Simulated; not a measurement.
# CuBrH4, r2SCAN0: a self-consistent calculation at fixed positions

Program: an electronic-structure code (development build), plane waves with its own PAW datasets. The cell is a known structure type with other elements put in, at an estimated volume. It was generated, and needn't be a real material.

## Input

Lengths are in Å, energies in eV and positions fractional. Keys for the starting density, mixing and convergence are left out.

```yaml
crystal:
  lattice:
    - [4.061151, 0.0, 0.0]
    - [0.0, 4.061151, 0.0]
    - [0.0, 0.0, 4.061151]
  atoms:
    - { symbol: Cu, position: [0.0, 0.0, 0.0], spin: 1.0 }
    - { symbol: Br, position: [0.5, 0.5, 0.5] }
    - { symbol: H, position: [0.148, 0.148, 0.148] }
    - { symbol: H, position: [0.148, 0.852, 0.852] }
    - { symbol: H, position: [0.852, 0.852, 0.148] }
    - { symbol: H, position: [0.852, 0.148, 0.852] }
kpoints:
  mp_grid: { grid: [3, 3, 3], shift: [0, 0, 0] }
magnetization:
  spin_polarized: true
scf:
  occupations: { method: fermi_dirac }
hamiltonian:
  pseudopotentials: { kind: paw }
  xc: r2scan0
total_charge: -2
basis:
  ecutwfc: 500
```

## Result

The hybrid ran on the mesh above. Its free energy and density were then corrected to a 5×5×5 mesh, by adding the change that an r2SCAN run showed between the two meshes.

- Free energy: -9457.0422 eV per cell, -1576.1737 eV per atom (its zero depends on the PAW datasets)
- Valence electrons: 32
- Spin: collinear
- Total spin moment of the cell: about 2.1 μB

Electrons near each atom are the smooth valence density's integral over a sphere (radii in Å: Cu 1.40, Br 1.40, H 0.66). The spheres may overlap, only waves up to 11 Å⁻¹ are summed, and the values aren't ionic charges. The spin moments are the program's own, from other spheres that don't overlap.

| Atom | Electrons | Spin moment, μB |
|---|---|---|
| Cu 1 | 21.25 | 0.17 |
| Br 2 | 6.36 | 0.25 |
| H 3 | 1.51 | 0.08 |
| H 4 | 1.50 | 0.08 |
| H 5 | 1.51 | 0.08 |
| H 6 | 1.50 | 0.08 |

Long-wave Fourier components of the smooth valence density, as its integral over the cell times exp(-iG·r), in electrons:

| h k l | d, Å | Re | Im |
|---|---|---|---|
| 0 0 1 | 4.061 | 13.9 | 0.00 |
| 0 1 0 | 4.061 | 13.9 | 0.00 |
| 1 0 0 | 4.061 | 13.9 | 0.00 |
| 0 1 1 | 2.872 | 17.9 | 0.00 |
| 0 1 -1 | 2.872 | 17.9 | 0.00 |
| 1 0 1 | 2.872 | 17.9 | 0.00 |
| 1 0 -1 | 2.872 | 17.9 | 0.00 |
| 1 1 0 | 2.872 | 17.9 | 0.00 |
| 1 -1 0 | 2.872 | 17.9 | 0.00 |
| 1 1 1 | 2.345 | 11.6 | 1.20 |
| 1 1 -1 | 2.345 | 11.6 | -1.20 |
| 1 -1 1 | 2.345 | 11.6 | -1.20 |
| 1 -1 -1 | 2.345 | 11.6 | 1.20 |
| 0 0 2 | 2.031 | 11.8 | 0.00 |

This state isn't known to be the ground state.
